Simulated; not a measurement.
# Sc3OsC4, PBE: a self-consistent calculation at fixed positions

Program: an electronic-structure code (development build), plane waves with its own PAW datasets. The cell is strained, with displaced atoms. It was generated, and needn't be a real material.

## Input

Lengths are in Å, energies in eV and positions fractional. Keys for the starting density, mixing and convergence are left out.

```yaml
crystal:
  lattice:
    - [-0.06838, 4.431801, 0.053381]
    - [3.540664, -0.050789, -0.008057]
    - [1.751104, 2.116877, -6.148399]
  atoms:
    - { symbol: Sc, position: [0.504056, 0.956578, 0.981453] }
    - { symbol: Sc, position: [0.205985, 0.217386, 0.591223] }
    - { symbol: Sc, position: [0.797147, 0.796962, 0.367382] }
    - { symbol: Os, position: [0.021519, 0.469347, 0.973435] }
    - { symbol: C, position: [0.550993, 0.371528, 0.250324] }
    - { symbol: C, position: [0.248125, 0.373901, 0.240303] }
    - { symbol: C, position: [0.445882, 0.642318, 0.752845] }
    - { symbol: C, position: [0.760432, 0.664289, 0.744241] }
kpoints:
  mp_grid: { grid: [4, 5, 3], shift: [0.0, 0.0, 0.5] }
magnetization:
  spin_polarized: false
scf:
  occupations: { method: fermi_dirac }
  lower_state_search: "off"
hamiltonian:
  pseudopotentials: { kind: paw }
  xc: pbe
basis:
  ecutwfc: 420
```

## Result

- Free energy: -18797.9931 eV per cell, -2349.7491 eV per atom (its zero depends on the PAW datasets)
- Energy extrapolated to zero smearing: -18797.9445 eV per cell
- Valence electrons: 65
- k-points at the start of the run: 31
- Spin: not polarised

Electrons near each atom are the smooth valence density's integral over a sphere (radii in Å: Sc 1.40, Os 1.40, C 1.06). The spheres may overlap, only waves up to 11 Å⁻¹ are summed, and the values aren't ionic charges.

| Atom | Electrons |
|---|---|
| Sc 1 | 10.04 |
| Sc 2 | 9.83 |
| Sc 3 | 9.75 |
| Os 4 | 15.18 |
| C 5 | 4.27 |
| C 6 | 4.21 |
| C 7 | 4.38 |
| C 8 | 4.23 |

Long-wave Fourier components of the smooth valence density, as its integral over the cell times exp(-iG·r), in electrons:

| h k l | d, Å | Re | Im |
|---|---|---|---|
| 0 0 1 | 6.170 | 8.95 | 1.54 |
| 1 0 0 | 4.201 | 2.79 | -1.51 |
| 1 0 1 | 4.138 | 6.16 | 0.31 |
| 0 1 1 | 3.406 | -5.21 | 0.19 |
| 0 1 0 | 3.398 | -6.48 | 0.35 |
| 0 0 2 | 3.085 | 7.62 | 4.82 |
| 1 0 -1 | 3.051 | -5.07 | -0.75 |
| 1 0 2 | 2.979 | -4.25 | -2.47 |
| 1 -1 0 | 2.806 | 3.41 | 5.38 |
| 1 1 1 | 2.726 | 2.70 | -3.39 |
| 0 1 2 | 2.688 | -6.78 | -3.71 |
| 0 1 -1 | 2.677 | -5.00 | 1.68 |
| 1 -1 -1 | 2.572 | -18.6 | 6.75 |
| 1 -1 1 | 2.537 | -22.3 | 1.01 |

This state isn't known to be the ground state.
